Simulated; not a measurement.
# Te4Be4Mn2, PBE: a self-consistent calculation at fixed positions

Program: an electronic-structure code (development build), plane waves with its own PAW datasets. The cell is a known structure type with other elements put in, at an estimated volume. It was generated, and needn't be a real material.

## Input

Lengths are in Å, energies in eV and positions fractional. Keys for the starting density, mixing and convergence are left out.

```yaml
crystal:
  lattice:
    - [0.0, 0.0, 5.909047]
    - [6.429195, 0.0, 0.0]
    - [3.214597, 6.063372, -2.954524]
  atoms:
    - { symbol: Te, position: [0.8911, 0.31, 0.7822] }
    - { symbol: Te, position: [0.1089, 0.69, 0.2178] }
    - { symbol: Te, position: [0.6089, 0.0922, 0.2178] }
    - { symbol: Te, position: [0.3911, 0.9078, 0.7822] }
    - { symbol: Be, position: [0.1445, 0.1835, 0.289] }
    - { symbol: Be, position: [0.8555, 0.8165, 0.711] }
    - { symbol: Be, position: [0.3555, 0.4725, 0.711] }
    - { symbol: Be, position: [0.6445, 0.5275, 0.289] }
    - { symbol: Mn, position: [0.25, 0.0, 0.0] }
    - { symbol: Mn, position: [0.75, 0.0, 0.0] }
kpoints:
  mp_grid: { grid: [4, 3, 3], shift: [0.0, 0.0, 0.5] }
magnetization:
  spin_polarized: false
scf:
  occupations: { method: gaussian, width: 0.1339 }
  lower_state_search: "off"
hamiltonian:
  pseudopotentials: { kind: paw }
  xc: pbe
basis:
  ecutwfc: 420
```

## Result

- Free energy: -36079.5306 eV per cell, -3607.9531 eV per atom (its zero depends on the PAW datasets)
- Energy extrapolated to zero smearing: -36079.4980 eV per cell
- Valence electrons: 102
- k-points at the start of the run: 14
- Spin: not polarised

Electrons near each atom are the smooth valence density's integral over a sphere (radii in Å: Te 1.40, Be 1.31, Mn 1.40). The spheres may overlap, only waves up to 11 Å⁻¹ are summed, and the values aren't ionic charges.

| Atom | Electrons |
|---|---|
| Te 1 | 14.24 |
| Te 2 | 14.24 |
| Te 3 | 14.24 |
| Te 4 | 14.24 |
| Be 5 | 1.12 |
| Be 6 | 1.12 |
| Be 7 | 1.12 |
| Be 8 | 1.12 |
| Mn 9 | 15.21 |
| Mn 10 | 15.21 |

Long-wave Fourier components of the smooth valence density, as its integral over the cell times exp(-iG·r), in electrons:

| h k l | d, Å | Re | Im |
|---|---|---|---|
| 0 0 1 | 6.063 | 36.8 | 0.00 |
| 0 1 0 | 5.680 | 37.9 | 0.00 |
| 0 1 1 | 5.680 | 37.9 | 0.00 |
| 1 1 1 | 3.535 | 37.5 | 0.00 |
| 1 1 -1 | 3.535 | -37.5 | 0.00 |
| 1 -1 0 | 3.535 | -37.5 | 0.00 |
| 1 -1 -2 | 3.535 | 37.5 | 0.00 |
| 0 1 2 | 3.422 | 17.7 | 0.00 |
| 0 1 -1 | 3.422 | 17.7 | 0.00 |
| 0 2 1 | 3.215 | -11.6 | 0.00 |
| 0 0 2 | 3.032 | -14.9 | 0.00 |
| 2 0 -1 | 2.954 | 17.7 | 0.00 |
| 0 2 0 | 2.840 | 14.5 | 0.00 |
| 0 2 2 | 2.840 | 14.5 | 0.00 |

This state isn't known to be the ground state.
